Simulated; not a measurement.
# Sn4Pd4Er4, a composed functional: a self-consistent calculation at fixed positions

Program: an electronic-structure code (development build), plane waves with its own PAW datasets. The cell is a known structure type with other elements put in, at an estimated volume. It was generated, and needn't be a real material.

## Input

Lengths are in Å, energies in eV and positions fractional. Keys for the starting density, mixing and convergence are left out.

```yaml
crystal:
  lattice:
    - [7.228482, 0.0, 0.0]
    - [0.0, 4.574914, 0.0]
    - [0.0, 0.0, 7.840313]
  atoms:
    - { symbol: Sn, position: [0.301, 0.25, 0.41] }
    - { symbol: Sn, position: [0.199, 0.75, 0.91] }
    - { symbol: Sn, position: [0.801, 0.25, 0.09] }
    - { symbol: Sn, position: [0.699, 0.75, 0.59] }
    - { symbol: Pd, position: [0.199, 0.25, 0.09] }
    - { symbol: Pd, position: [0.301, 0.75, 0.59] }
    - { symbol: Pd, position: [0.699, 0.25, 0.41] }
    - { symbol: Pd, position: [0.801, 0.75, 0.91] }
    - { symbol: Er, position: [0.0, 0.25, 0.7] }
    - { symbol: Er, position: [0.5, 0.75, 0.2] }
    - { symbol: Er, position: [0.5, 0.25, 0.8] }
    - { symbol: Er, position: [0.0, 0.75, 0.3] }
kpoints:
  mp_grid: { grid: [3, 4, 3], shift: [0.0, 0.5, 0.0] }
magnetization:
  spin_polarized: false
scf:
  occupations: { method: fermi_dirac }
  lower_state_search: "off"
hamiltonian:
  pseudopotentials: { kind: paw }
  xc: { exchange: { rpw86: 0.17, rpbe: 0.83 }, correlation: pbesol }
basis:
  ecutwfc: 420
```

## Result

- Free energy: -100670.9052 eV per cell, -8389.2421 eV per atom (its zero depends on the PAW datasets)
- Energy extrapolated to zero smearing: -100669.7580 eV per cell
- Valence electrons: 216
- k-points at the start of the run: 8
- Spin: not polarised

Electrons near each atom are the smooth valence density's integral over a sphere (radii in Å: Sn 1.40, Pd 1.40, Er 1.40). The spheres may overlap, only waves up to 11 Å⁻¹ are summed, and the values aren't ionic charges.

| Atom | Electrons |
|---|---|
| Sn 1 | 12.47 |
| Sn 2 | 12.47 |
| Sn 3 | 12.47 |
| Sn 4 | 12.47 |
| Pd 5 | 17.43 |
| Pd 6 | 17.43 |
| Pd 7 | 17.43 |
| Pd 8 | 17.43 |
| Er 9 | 20.00 |
| Er 10 | 20.00 |
| Er 11 | 20.00 |
| Er 12 | 20.00 |

Long-wave Fourier components of the smooth valence density, as its integral over the cell times exp(-iG·r), in electrons:

| h k l | d, Å | Re | Im |
|---|---|---|---|
| 1 0 1 | 5.314 | 5.58 | 0.00 |
| 1 0 -1 | 5.314 | 5.58 | 0.00 |
| 0 1 1 | 3.951 | 12.9 | 0.00 |
| 0 1 -1 | 3.951 | -12.9 | 0.00 |
| 0 0 2 | 3.920 | -14.0 | 0.00 |
| 2 0 0 | 3.614 | -8.23 | 0.00 |
| 1 1 1 | 3.467 | -12.1 | 0.00 |
| 1 1 -1 | 3.467 | -12.1 | 0.00 |
| 1 -1 1 | 3.467 | 12.1 | 0.00 |
| 1 -1 -1 | 3.467 | 12.1 | 0.00 |
| 1 0 2 | 3.446 | -13.0 | 0.00 |
| 1 0 -2 | 3.446 | 13.0 | 0.00 |
| 2 0 1 | 3.282 | -4.67 | 0.00 |
| 2 0 -1 | 3.282 | 4.67 | 0.00 |

This state isn't known to be the ground state.
